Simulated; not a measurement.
# HoSi2Mn2, PBE: a self-consistent calculation at fixed positions

Program: an electronic-structure code (development build), plane waves with its own PAW datasets. The cell is strained, with displaced atoms. It was generated, and needn't be a real material.

## Input

Lengths are in Å, energies in eV and positions fractional. Keys for the starting density, mixing and convergence are left out.

```yaml
crystal:
  lattice:
    - [-0.008113, 3.791645, 0.021197]
    - [3.94933, -0.008113, 0.018154]
    - [1.946402, 1.863503, -5.073759]
  atoms:
    - { symbol: Ho, position: [0.035743, 0.967665, 0.965299] }
    - { symbol: Si, position: [0.32488, 0.28898, 0.268208] }
    - { symbol: Si, position: [0.602676, 0.633331, 0.746971] }
    - { symbol: Mn, position: [0.647749, 0.287964, 0.47383] }
    - { symbol: Mn, position: [0.196948, 0.666076, 0.479121] }
kpoints:
  mp_grid: { grid: [5, 5, 4], shift: [0.0, 0.5, 0.5] }
magnetization:
  spin_polarized: false
scf:
  occupations: { method: fermi_dirac }
  lower_state_search: "off"
hamiltonian:
  pseudopotentials: { kind: paw }
  xc: pbe
basis:
  ecutwfc: 420
```

## Result

- Free energy: -20387.0863 eV per cell, -4077.4173 eV per atom (its zero depends on the PAW datasets)
- Energy extrapolated to zero smearing: -20386.7074 eV per cell
- Valence electrons: 59
- k-points at the start of the run: 50
- Spin: not polarised

Electrons near each atom are the smooth valence density's integral over a sphere (radii in Å: Ho 1.40, Si 1.40, Mn 1.40). The spheres may overlap, only waves up to 11 Å⁻¹ are summed, and the values aren't ionic charges.

| Atom | Electrons |
|---|---|
| Ho 1 | 19.05 |
| Si 2 | 4.36 |
| Si 3 | 3.75 |
| Mn 4 | 15.29 |
| Mn 5 | 15.20 |

Long-wave Fourier components of the smooth valence density, as the integral over the cell of the density times exp(-iG·r), in electrons:

| h k l | d, Å | Re | Im |
|---|---|---|---|
| 0 0 1 | 5.093 | -9.09 | -0.04 |
| 0 1 0 | 3.694 | 4.81 | 1.45 |
| 0 1 1 | 3.671 | 19.1 | 8.16 |
| 1 0 0 | 3.566 | 9.52 | -5.56 |
| 1 0 1 | 3.540 | 15.9 | 1.82 |
| 1 -1 0 | 2.741 | -2.71 | -11.1 |
| 1 1 1 | 2.729 | 0.24 | -10.5 |
| 0 1 -1 | 2.587 | 20.7 | 0.18 |
| 0 1 2 | 2.563 | 4.59 | 4.53 |
| 0 0 2 | 2.546 | 27.2 | 10.6 |
| 1 0 -1 | 2.543 | 14.2 | -4.04 |
| 1 0 2 | 2.515 | 10.0 | 0.06 |
| 1 1 0 | 2.420 | 25.1 | 9.91 |
| 1 -1 -1 | 2.415 | 24.3 | -3.77 |

This state isn't known to be the ground state. Spin polarisation was switched off, and a magnetic state may lie much lower.
